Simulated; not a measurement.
# Pb2CoBiO6, a composed functional: a self-consistent calculation at fixed positions

Program: an electronic-structure code (development build), plane waves with its own PAW datasets. The cell is a known structure type with other elements put in, at an estimated volume. It was generated, and needn't be a real material.

## Input

Lengths are in Å, energies in eV and positions fractional. Keys for the starting density, mixing and convergence are left out.

```yaml
crystal:
  lattice:
    - [-2.82956755, 2.82956755, 4.00041171]
    - [2.82956755, -2.82956755, 4.00041171]
    - [2.82956755, 2.82956755, -4.00041171]
  atoms:
    - { symbol: Pb, position: [0.25, 0.75, 0.5] }
    - { symbol: Pb, position: [0.75, 0.25, 0.5] }
    - { symbol: Co, position: [0.0, 0.0, 0.0] }
    - { symbol: Bi, position: [0.5, 0.5, 0.0] }
    - { symbol: O, position: [0.26145, 0.26145, 0.5229] }
    - { symbol: O, position: [0.26145, 0.73855, 0.0] }
    - { symbol: O, position: [0.73855, 0.73855, 0.4771] }
    - { symbol: O, position: [0.73855, 0.26145, 0.0] }
    - { symbol: O, position: [0.2596, 0.2596, 0.0] }
    - { symbol: O, position: [0.7404, 0.7404, 0.0] }
kpoints:
  mp_grid: { grid: [4, 4, 5], shift: [0.0, 0.0, 0.0] }
magnetization:
  spin_polarized: false
scf:
  occupations: { method: fermi_dirac, width: 0.0106 }
  lower_state_search: "off"
hamiltonian:
  pseudopotentials: { kind: paw }
  xc: { exchange: { pbe: 0.66, b88: 0.34 }, correlation: pbesol }
basis:
  ecutwfc: 420
```

## Result

- Free energy: -44842.0733 eV per cell, -4484.2073 eV per atom (its zero depends on the PAW datasets)
- Energy extrapolated to zero smearing: -44842.0719 eV per cell
- Valence electrons: 96
- k-points at the start of the run: 27
- Spin: not polarised

Electrons near each atom are the smooth valence density's integral over a sphere (radii in Å: Pb 1.40, Co 1.39, Bi 1.40, O 0.95). The spheres may overlap, only waves up to 11 Å⁻¹ are summed, and the values aren't ionic charges.

| Atom | Electrons |
|---|---|
| Pb 1 | 11.73 |
| Pb 2 | 11.73 |
| Co 3 | 16.51 |
| Bi 4 | 14.35 |
| O 5 | 5.74 |
| O 6 | 5.74 |
| O 7 | 5.74 |
| O 8 | 5.74 |
| O 9 | 5.73 |
| O 10 | 5.73 |

Long-wave Fourier components of the smooth valence density, as its integral over the cell times exp(-iG·r), in electrons:

| h k l | d, Å | Re | Im |
|---|---|---|---|
| 0 1 0 | 4.620 | 1.53 | 0.00 |
| 0 1 -1 | 4.620 | 1.53 | 0.00 |
| 1 0 0 | 4.620 | 1.53 | 0.00 |
| 1 0 -1 | 4.620 | 1.53 | 0.00 |
| 0 0 1 | 4.002 | 15.4 | 0.00 |
| 1 -1 0 | 4.002 | 15.4 | 0.00 |
| 1 1 -1 | 4.000 | 15.4 | 0.00 |
| 1 -1 1 | 2.830 | 24.8 | 0.00 |
| 1 -1 -1 | 2.830 | 24.8 | 0.00 |
| 0 2 -1 | 2.829 | 24.8 | 0.00 |
| 1 1 0 | 2.829 | 24.8 | 0.00 |
| 1 1 -2 | 2.829 | 24.8 | 0.00 |
| 2 0 -1 | 2.829 | 24.8 | 0.00 |
| 0 1 1 | 2.413 | 5.61 | 0.00 |

This state isn't known to be the ground state.
